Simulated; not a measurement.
# Mo6H2, PBE: a self-consistent calculation at fixed positions

Program: an electronic-structure code (development build), plane waves with its own PAW datasets. The cell is a known structure type with other elements put in, at an estimated volume. It was generated, and needn't be a real material.

## Input

Lengths are in Å, energies in eV and positions fractional. Keys for the starting density, mixing and convergence are left out.

```yaml
crystal:
  lattice:
    - [4.81697, 0.0, 0.0]
    - [0.0, 4.81697, 0.0]
    - [0.0, 0.0, 4.81697]
  atoms:
    - { symbol: Mo, position: [0.25, 0.0, 0.5] }
    - { symbol: Mo, position: [0.5, 0.75, 0.0] }
    - { symbol: Mo, position: [0.75, 0.0, 0.5] }
    - { symbol: Mo, position: [0.5, 0.25, 0.0] }
    - { symbol: Mo, position: [0.0, 0.5, 0.75] }
    - { symbol: Mo, position: [0.0, 0.5, 0.25] }
    - { symbol: H, position: [0.0, 0.0, 0.0] }
    - { symbol: H, position: [0.5, 0.5, 0.5] }
kpoints:
  mp_grid: { grid: [4, 4, 4], shift: [0.0, 0.0, 0.0] }
magnetization:
  spin_polarized: false
scf:
  occupations: { method: fermi_dirac, width: 0.0382 }
  lower_state_search: "off"
hamiltonian:
  pseudopotentials: { kind: paw }
  xc: pbe
basis:
  ecutwfc: 420
```

## Result

- Free energy: -29761.6274 eV per cell, -3720.2034 eV per atom (its zero depends on the PAW datasets)
- Energy extrapolated to zero smearing: -29761.6055 eV per cell
- Valence electrons: 86
- k-points at the start of the run: 10
- Spin: not polarised

Electrons near each atom are the smooth valence density's integral over a sphere (radii in Å: Mo 1.40, H 0.66). The spheres may overlap, only waves up to 11 Å⁻¹ are summed, and the values aren't ionic charges.

| Atom | Electrons |
|---|---|
| Mo 1 | 12.90 |
| Mo 2 | 12.90 |
| Mo 3 | 12.90 |
| Mo 4 | 12.90 |
| Mo 5 | 12.90 |
| Mo 6 | 12.90 |
| H 7 | 0.46 |
| H 8 | 0.46 |

Long-wave Fourier components of the smooth valence density, as its integral over the cell times exp(-iG·r), in electrons:

| h k l | d, Å | Re | Im |
|---|---|---|---|
| 0 1 1 | 3.406 | -16.1 | 0.00 |
| 0 1 -1 | 3.406 | -16.1 | 0.00 |
| 1 0 1 | 3.406 | -16.1 | 0.00 |
| 1 0 -1 | 3.406 | -16.1 | 0.00 |
| 1 1 0 | 3.406 | -16.1 | 0.00 |
| 1 -1 0 | 3.406 | -16.1 | 0.00 |
| 0 0 2 | 2.409 | 12.9 | 0.00 |
| 0 2 0 | 2.409 | 12.9 | 0.00 |
| 2 0 0 | 2.409 | 12.9 | 0.00 |
| 0 1 2 | 2.154 | 19.7 | 0.00 |
| 0 1 -2 | 2.154 | 19.7 | 0.00 |
| 0 2 1 | 2.154 | -19.7 | 0.00 |
| 0 2 -1 | 2.154 | -19.7 | 0.00 |
| 1 0 2 | 2.154 | -19.7 | 0.00 |

This state isn't known to be the ground state.
